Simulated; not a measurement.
# Br8B4Ni2, PBE: a self-consistent calculation at fixed positions

Program: an electronic-structure code (development build), plane waves with its own PAW datasets. The cell is disordered. It was generated, and needn't be a real material.

## Input

Lengths are in Å, energies in eV and positions fractional. Keys for the starting density, mixing and convergence are left out.

```yaml
crystal:
  lattice:
    - [5.932478, -0.234078, 0.578969]
    - [0.33843, 8.241633, -0.771292]
    - [0.372623, 0.117672, 6.504592]
  atoms:
    - { symbol: Br, position: [0.719691, 0.335797, 0.761053] }
    - { symbol: Br, position: [0.691948, 0.806299, 0.272683] }
    - { symbol: Br, position: [0.260356, 0.319971, 0.33392] }
    - { symbol: Br, position: [0.668286, 0.879395, 0.729406] }
    - { symbol: B, position: [0.886633, 0.117165, 0.45063] }
    - { symbol: B, position: [0.745712, 0.380823, 0.264313] }
    - { symbol: B, position: [0.11806, 0.771937, 0.368314] }
    - { symbol: B, position: [0.517814, 0.547979, 0.070142] }
    - { symbol: Ni, position: [0.272931, 0.033434, 0.592094] }
    - { symbol: Ni, position: [0.869055, 0.092866, 0.036924] }
    - { symbol: Br, position: [0.33464, 0.991167, 0.111008] }
    - { symbol: Br, position: [0.966868, 0.638295, 0.86638] }
    - { symbol: Br, position: [0.424398, 0.583356, 0.608081] }
    - { symbol: Br, position: [0.219123, 0.333815, 0.885746] }
kpoints:
  mp_grid: { grid: [3, 2, 3], shift: [0.0, 0.5, 0.0] }
magnetization:
  spin_polarized: false
scf:
  occupations: { method: fermi_dirac }
  lower_state_search: "off"
hamiltonian:
  pseudopotentials: { kind: paw }
  xc: pbe
basis:
  ecutwfc: 420
```

## Result

- Free energy: -34547.5811 eV per cell, -2467.6844 eV per atom (its zero depends on the PAW datasets)
- Energy extrapolated to zero smearing: -34547.2843 eV per cell
- Valence electrons: 104
- k-points at the start of the run: 9
- Spin: not polarised

Electrons near each atom are the smooth valence density's integral over a sphere (radii in Å: Br 1.40, B 1.15, Ni 1.38). The spheres may overlap, only waves up to 11 Å⁻¹ are summed, and the values aren't ionic charges.

| Atom | Electrons |
|---|---|
| Br 1 | 5.94 |
| Br 2 | 5.93 |
| Br 3 | 5.92 |
| Br 4 | 5.91 |
| B 5 | 1.94 |
| B 6 | 1.89 |
| B 7 | 1.88 |
| B 8 | 1.92 |
| Ni 9 | 16.82 |
| Ni 10 | 16.84 |
| Br 11 | 5.93 |
| Br 12 | 5.93 |
| Br 13 | 5.90 |
| Br 14 | 5.93 |

Long-wave Fourier components of the smooth valence density, as its integral over the cell times exp(-iG·r), in electrons:

| h k l | d, Å | Re | Im |
|---|---|---|---|
| 0 1 0 | 8.263 | 23.5 | -11.2 |
| 0 0 1 | 6.423 | 4.36 | 8.13 |
| 1 0 0 | 5.895 | 2.69 | -3.43 |
| 0 1 -1 | 5.259 | -0.04 | -4.85 |
| 0 1 1 | 4.902 | -0.16 | -8.38 |
| 1 1 0 | 4.807 | 1.61 | -9.99 |
| 1 -1 0 | 4.790 | 10.4 | 4.48 |
| 1 0 1 | 4.717 | 19.2 | 18.6 |
| 1 -1 1 | 4.188 | 7.54 | 14.8 |
| 0 2 0 | 4.131 | 15.7 | -10.4 |
| 1 0 -1 | 4.046 | 7.98 | 23.2 |
| 1 1 1 | 4.011 | 15.3 | 9.39 |
| 1 1 -1 | 3.705 | 6.16 | 16.3 |
| 0 2 -1 | 3.595 | -4.59 | -13.7 |

This state isn't known to be the ground state.
